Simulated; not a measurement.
# BSb, HSE06: a self-consistent calculation at fixed positions

Program: an electronic-structure code (development build), plane waves with its own PAW datasets. The cell is a known structure type with other elements put in, at an estimated volume. It was generated, and needn't be a real material.

## Input

Lengths are in Å, energies in eV and positions fractional. Keys for the starting density, mixing and convergence are left out.

```yaml
crystal:
  lattice:
    - [0.0, 2.575793, 2.575793]
    - [2.575793, 0.0, 2.575793]
    - [2.575793, 2.575793, 0.0]
  atoms:
    - { symbol: B, position: [0.0, 0.0, 0.0] }
    - { symbol: Sb, position: [0.25, 0.25, 0.25] }
kpoints:
  mp_grid: { grid: [4, 4, 4], shift: [0, 0, 0] }
magnetization:
  spin_polarized: false
scf:
  occupations: { method: fermi_dirac }
hamiltonian:
  pseudopotentials: { kind: paw }
  xc: hse06
basis:
  ecutwfc: 420
```

## Result

The hybrid ran on the mesh above. Its free energy and density were then corrected to a 6×6×6 mesh, by adding the change that a PBE run showed between the two meshes.

- Free energy: -6644.1215 eV per cell, -3322.0607 eV per atom (its zero depends on the PAW datasets)
- Valence electrons: 18
- k-points at the start of the run: 8
- Spin: not polarised

Electrons near each atom are the smooth valence density's integral over a sphere (radii in Å: B 1.15, Sb 1.40). The spheres may overlap, only waves up to 11 Å⁻¹ are summed, and the values aren't ionic charges.

| Atom | Electrons |
|---|---|
| B 1 | 2.96 |
| Sb 2 | 13.45 |

Long-wave Fourier components of the smooth valence density, as the integral over the cell of the density times exp(-iG·r), in electrons:

| h k l | d, Å | Re | Im |
|---|---|---|---|
| 0 1 0 | 2.974 | 1.47 | -8.82 |
| 1 0 0 | 2.974 | 1.47 | -8.82 |
| 0 0 1 | 2.974 | 1.47 | -8.82 |
| 1 1 1 | 2.974 | 1.47 | 8.82 |
| 0 1 1 | 2.576 | -6.70 | 0.00 |
| 1 0 1 | 2.576 | -6.70 | 0.00 |
| 1 1 0 | 2.576 | -6.70 | 0.00 |
| 1 -1 0 | 1.821 | 5.47 | 0.00 |
| 0 1 -1 | 1.821 | 5.47 | 0.00 |
| 1 0 -1 | 1.821 | 5.47 | 0.00 |
| 1 2 1 | 1.821 | 5.47 | 0.00 |
| 2 1 1 | 1.821 | 5.47 | 0.00 |
| 1 1 2 | 1.821 | 5.47 | 0.00 |
| 0 2 1 | 1.553 | 0.01 | 4.11 |

This state isn't known to be the ground state.
